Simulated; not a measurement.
# NiF2N2, PBE: a self-consistent calculation at fixed positions

Program: an electronic-structure code (development build), plane waves with its own PAW datasets. The cell is a known structure type with other elements put in, then strained and with its atoms displaced. It was generated, and needn't be a real material.

## Input

Lengths are in Å, energies in eV and positions fractional. Keys for the starting density, mixing and convergence are left out.

```yaml
crystal:
  lattice:
    - [0.00155, 2.938325, -0.00182]
    - [2.937525, 0.00155, 0.000112]
    - [1.469347, 1.473044, -5.026318]
  atoms:
    - { symbol: Ni, position: [0.009601, 0.976638, 0.006413] }
    - { symbol: F, position: [0.275131, 0.336824, 0.303588] }
    - { symbol: F, position: [0.670315, 0.67577, 0.693877] }
    - { symbol: "N", position: [0.130736, 0.160178, 0.71043] }
    - { symbol: "N", position: [0.894597, 0.879222, 0.307837] }
kpoints:
  mp_grid: { grid: [6, 6, 4], shift: [0.0, 0.0, 0.0] }
magnetization:
  spin_polarized: false
scf:
  occupations: { method: fermi_dirac }
  lower_state_search: "off"
hamiltonian:
  pseudopotentials: { kind: paw }
  xc: pbe
basis:
  ecutwfc: 420
```

## Result

- Free energy: -8208.9819 eV per cell, -1641.7964 eV per atom (its zero depends on the PAW datasets)
- Energy extrapolated to zero smearing: -8208.9213 eV per cell
- Valence electrons: 42
- k-points at the start of the run: 76
- Spin: not polarised

Electrons near each atom are the smooth valence density's integral over a sphere (radii in Å: Ni 1.38, F 0.96, N 1.02). The spheres may overlap, only waves up to 11 Å⁻¹ are summed, and the values aren't ionic charges.

| Atom | Electrons |
|---|---|
| Ni 1 | 19.76 |
| F 2 | 6.58 |
| F 3 | 6.56 |
| N 4 | 4.96 |
| N 5 | 4.93 |

Long-wave Fourier components of the smooth valence density, as its integral over the cell times exp(-iG·r), in electrons:

| h k l | d, Å | Re | Im |
|---|---|---|---|
| 0 0 1 | 5.026 | 9.10 | -0.48 |
| 1 0 1 | 2.821 | 7.71 | -3.06 |
| 0 1 0 | 2.820 | 11.8 | 1.61 |
| 0 1 1 | 2.820 | 9.54 | 0.97 |
| 1 0 0 | 2.819 | 14.2 | -1.70 |
| 0 0 2 | 2.513 | 0.41 | -0.61 |
| 1 0 2 | 2.210 | 13.9 | 0.64 |
| 0 1 -1 | 2.209 | 15.4 | 1.94 |
| 0 1 2 | 2.209 | 15.0 | 1.54 |
| 1 0 -1 | 2.208 | 15.8 | 1.26 |
| 1 1 1 | 2.079 | 22.4 | 0.47 |
| 1 -1 0 | 2.076 | 22.7 | -0.32 |
| 1 1 2 | 1.921 | 8.61 | 0.65 |
| 1 1 0 | 1.920 | 4.87 | 0.32 |

This state isn't known to be the ground state.
